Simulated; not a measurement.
# Si4La2, PBE: a self-consistent calculation at fixed positions

Program: an electronic-structure code (development build), plane waves with its own PAW datasets. The cell is a known structure type with other elements put in, at an estimated volume. It was generated, and needn't be a real material.

## Input

Lengths are in Å, energies in eV and positions fractional. Keys for the starting density, mixing and convergence are left out.

```yaml
crystal:
  lattice:
    - [0.0, 4.139642, 0.0]
    - [4.139642, 0.0, 0.0]
    - [2.069821, 2.069821, -6.821228]
  atoms:
    - { symbol: Si, position: [0.4167, 0.4167, 0.1666] }
    - { symbol: Si, position: [0.1667, 0.6667, 0.6666] }
    - { symbol: Si, position: [0.3333, 0.8333, 0.3334] }
    - { symbol: Si, position: [0.5833, 0.5833, 0.8334] }
    - { symbol: La, position: [0.0, 0.0, 0.0] }
    - { symbol: La, position: [0.75, 0.25, 0.5] }
kpoints:
  mp_grid: { grid: [5, 5, 3], shift: [0.0, 0.0, 0.5] }
magnetization:
  spin_polarized: false
scf:
  occupations: { method: fermi_dirac }
  lower_state_search: "off"
hamiltonian:
  pseudopotentials: { kind: paw }
  xc: pbe
basis:
  ecutwfc: 420
```

## Result

- Free energy: -15047.0893 eV per cell, -2507.8482 eV per atom (its zero depends on the PAW datasets)
- Energy extrapolated to zero smearing: -15047.0526 eV per cell
- Valence electrons: 38
- k-points at the start of the run: 24
- Spin: not polarised

Electrons near each atom are the smooth valence density's integral over a sphere (radii in Å: Si 1.40, La 1.40). The spheres may overlap, only waves up to 11 Å⁻¹ are summed, and the values aren't ionic charges.

| Atom | Electrons |
|---|---|
| Si 1 | 3.71 |
| Si 2 | 3.71 |
| Si 3 | 3.71 |
| Si 4 | 3.71 |
| La 5 | 8.36 |
| La 6 | 8.36 |

Long-wave Fourier components of the smooth valence density, as its integral over the cell times exp(-iG·r), in electrons:

| h k l | d, Å | Re | Im |
|---|---|---|---|
| 0 1 0 | 3.961 | 2.58 | -2.58 |
| 0 1 1 | 3.961 | 2.57 | 2.57 |
| 1 0 0 | 3.961 | 2.58 | 2.58 |
| 1 0 1 | 3.961 | 2.57 | -2.57 |
| 0 0 2 | 3.411 | 6.80 | 0.00 |
| 0 1 2 | 3.061 | 4.10 | -4.10 |
| 0 1 -1 | 3.061 | 4.10 | 4.10 |
| 1 0 2 | 3.061 | 4.10 | 4.10 |
| 1 0 -1 | 3.061 | 4.10 | -4.10 |
| 1 1 0 | 2.690 | 7.95 | 0.00 |
| 1 1 2 | 2.690 | 7.94 | 0.00 |
| 1 -1 1 | 2.690 | 7.95 | 0.00 |
| 1 -1 -1 | 2.690 | 7.95 | 0.00 |
| 0 1 3 | 2.278 | 2.69 | 2.69 |

This state isn't known to be the ground state.
